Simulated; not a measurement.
# Na4Ge2As2, r2SCAN: a self-consistent calculation at fixed positions

Program: an electronic-structure code (development build), plane waves with its own PAW datasets. The cell is a known structure type with other elements put in, at an estimated volume. It was generated, and needn't be a real material.

## Input

Lengths are in Å, energies in eV and positions fractional. Keys for the starting density, mixing and convergence are left out.

```yaml
crystal:
  lattice:
    - [4.306275, 3.605709, 0.0]
    - [4.306275, -3.605709, 0.0]
    - [0.0, 0.0, -5.477151]
  atoms:
    - { symbol: Na, position: [0.683, 0.963, 0.722] }
    - { symbol: Na, position: [0.317, 0.037, 0.222] }
    - { symbol: Na, position: [0.963, 0.683, 0.278] }
    - { symbol: Na, position: [0.037, 0.317, 0.778] }
    - { symbol: Ge, position: [0.5052, 0.5052, 0.0] }
    - { symbol: Ge, position: [0.4948, 0.4948, 0.5] }
    - { symbol: As, position: [0.2158, 0.7842, 0.75] }
    - { symbol: As, position: [0.7842, 0.2158, 0.25] }
kpoints:
  mp_grid: { grid: [3, 3, 4], shift: [0.0, 0.0, 0.0] }
magnetization:
  spin_polarized: false
scf:
  occupations: { method: methfessel_paxton, width: 0.0581 }
  lower_state_search: "off"
hamiltonian:
  pseudopotentials: { kind: paw }
  xc: r2scan
basis:
  ecutwfc: 500
```

## Result

- Free energy: -24289.9496 eV per cell, -3036.2437 eV per atom (its zero depends on the PAW datasets)
- Energy extrapolated to zero smearing: -24289.9491 eV per cell
- Valence electrons: 94
- k-points at the start of the run: 12
- Spin: not polarised

Electrons near each atom are the smooth valence density's integral over a sphere (radii in Å: Na 1.40, Ge 1.40, As 1.40). The spheres may overlap, only waves up to 11 Å⁻¹ are summed, and the values aren't ionic charges.

| Atom | Electrons |
|---|---|
| Na 1 | 8.30 |
| Na 2 | 8.30 |
| Na 3 | 8.30 |
| Na 4 | 8.30 |
| Ge 5 | 12.94 |
| Ge 6 | 12.94 |
| As 7 | 14.16 |
| As 8 | 14.16 |

Long-wave Fourier components of the smooth valence density, as its integral over the cell times exp(-iG·r), in electrons:

| h k l | d, Å | Re | Im |
|---|---|---|---|
| 0 1 0 | 5.529 | -9.91 | 0.00 |
| 1 0 0 | 5.529 | -9.91 | 0.00 |
| 1 1 0 | 4.306 | 28.9 | 0.00 |
| 0 1 1 | 3.891 | -13.0 | -2.18 |
| 0 1 -1 | 3.891 | 13.0 | -2.18 |
| 1 0 1 | 3.891 | 13.0 | -2.18 |
| 1 0 -1 | 3.891 | -13.0 | -2.18 |
| 1 -1 0 | 3.606 | -4.44 | 0.00 |
| 1 1 1 | 3.385 | 0.00 | -5.27 |
| 1 1 -1 | 3.385 | 0.00 | -5.27 |
| 1 -1 1 | 3.012 | -17.1 | 0.00 |
| 1 -1 -1 | 3.012 | 17.1 | 0.00 |
| 0 2 0 | 2.765 | 4.00 | 0.00 |
| 2 0 0 | 2.765 | 4.00 | 0.00 |

This state isn't known to be the ground state.
